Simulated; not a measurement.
# O6PrCs4, a composed functional: a self-consistent calculation at fixed positions

Program: an electronic-structure code (development build), plane waves with its own PAW datasets. The cell is a crystal's, with a point defect. It was generated, and needn't be a real material.

## Input

Lengths are in Å, energies in eV and positions fractional. Keys for the starting density, mixing and convergence are left out.

```yaml
crystal:
  lattice:
    - [5.58373, 3.892742, 0.044348]
    - [5.552775, -3.846762, 0.105077]
    - [-0.083727, 0.050545, -6.408937]
  atoms:
    - { symbol: O, position: [0.12596, 0.137963, 0.009066] }
    - { symbol: O, position: [0.875006, 0.875459, 0.46484] }
    - { symbol: O, position: [0.8748, 0.8758, 0.011979] }
    - { symbol: O, position: [0.119236, 0.14069, 0.502772] }
    - { symbol: Pr, position: [0.938754, 0.092913, 0.237137] }
    - { symbol: Cs, position: [0.493804, 0.168587, 0.738403] }
    - { symbol: Cs, position: [0.50677, 0.823557, 0.223275] }
    - { symbol: Cs, position: [0.844948, 0.479362, 0.742704] }
    - { symbol: Cs, position: [0.187024, 0.471965, 0.223982] }
    - { symbol: O, position: [0.379611, 0.630721, 0.859317] }
    - { symbol: O, position: [0.669131, 0.355166, 0.292584] }
kpoints:
  mp_grid: { grid: [3, 3, 3], shift: [0.5, 0.0, 0.5] }
magnetization:
  spin_polarized: false
scf:
  occupations: { method: fermi_dirac, width: 0.1191 }
  lower_state_search: "off"
hamiltonian:
  pseudopotentials: { kind: paw }
  xc: { exchange: pbe, correlation: lda }
basis:
  ecutwfc: 420
```

## Result

- Free energy: -33389.7750 eV per cell, -3035.4341 eV per atom (its zero depends on the PAW datasets)
- Energy extrapolated to zero smearing: -33389.4187 eV per cell
- Valence electrons: 85
- k-points at the start of the run: 14
- Spin: not polarised

Electrons near each atom are the smooth valence density's integral over a sphere (radii in Å: O 0.95, Pr 1.40, Cs 1.40). The spheres may overlap, only waves up to 11 Å⁻¹ are summed, and the values aren't ionic charges.

| Atom | Electrons |
|---|---|
| O 1 | 5.58 |
| O 2 | 5.44 |
| O 3 | 5.48 |
| O 4 | 5.51 |
| Pr 5 | 10.92 |
| Cs 6 | 6.71 |
| Cs 7 | 6.73 |
| Cs 8 | 6.72 |
| Cs 9 | 6.74 |
| O 10 | 5.33 |
| O 11 | 5.56 |

Long-wave Fourier components of the smooth valence density, as its integral over the cell times exp(-iG·r), in electrons:

| h k l | d, Å | Re | Im |
|---|---|---|---|
| 0 0 1 | 6.407 | 4.50 | -13.1 |
| 1 0 0 | 6.380 | 12.0 | 4.44 |
| 0 1 0 | 6.329 | 9.73 | -8.58 |
| 1 1 0 | 5.567 | 7.57 | -3.62 |
| 0 1 -1 | 4.567 | 0.75 | 12.3 |
| 1 0 -1 | 4.525 | -4.43 | 4.24 |
| 1 0 1 | 4.516 | 1.31 | -13.1 |
| 0 1 1 | 4.441 | -3.13 | -3.22 |
| 1 1 -1 | 4.258 | 2.64 | 8.50 |
| 1 1 1 | 4.148 | 1.22 | -8.61 |
| 1 -1 0 | 3.869 | 15.0 | 8.74 |
| 2 1 0 | 3.357 | -5.32 | 3.00 |
| 1 -1 1 | 3.336 | 11.0 | 0.63 |
| 1 2 0 | 3.335 | -9.17 | -1.98 |

This state isn't known to be the ground state.
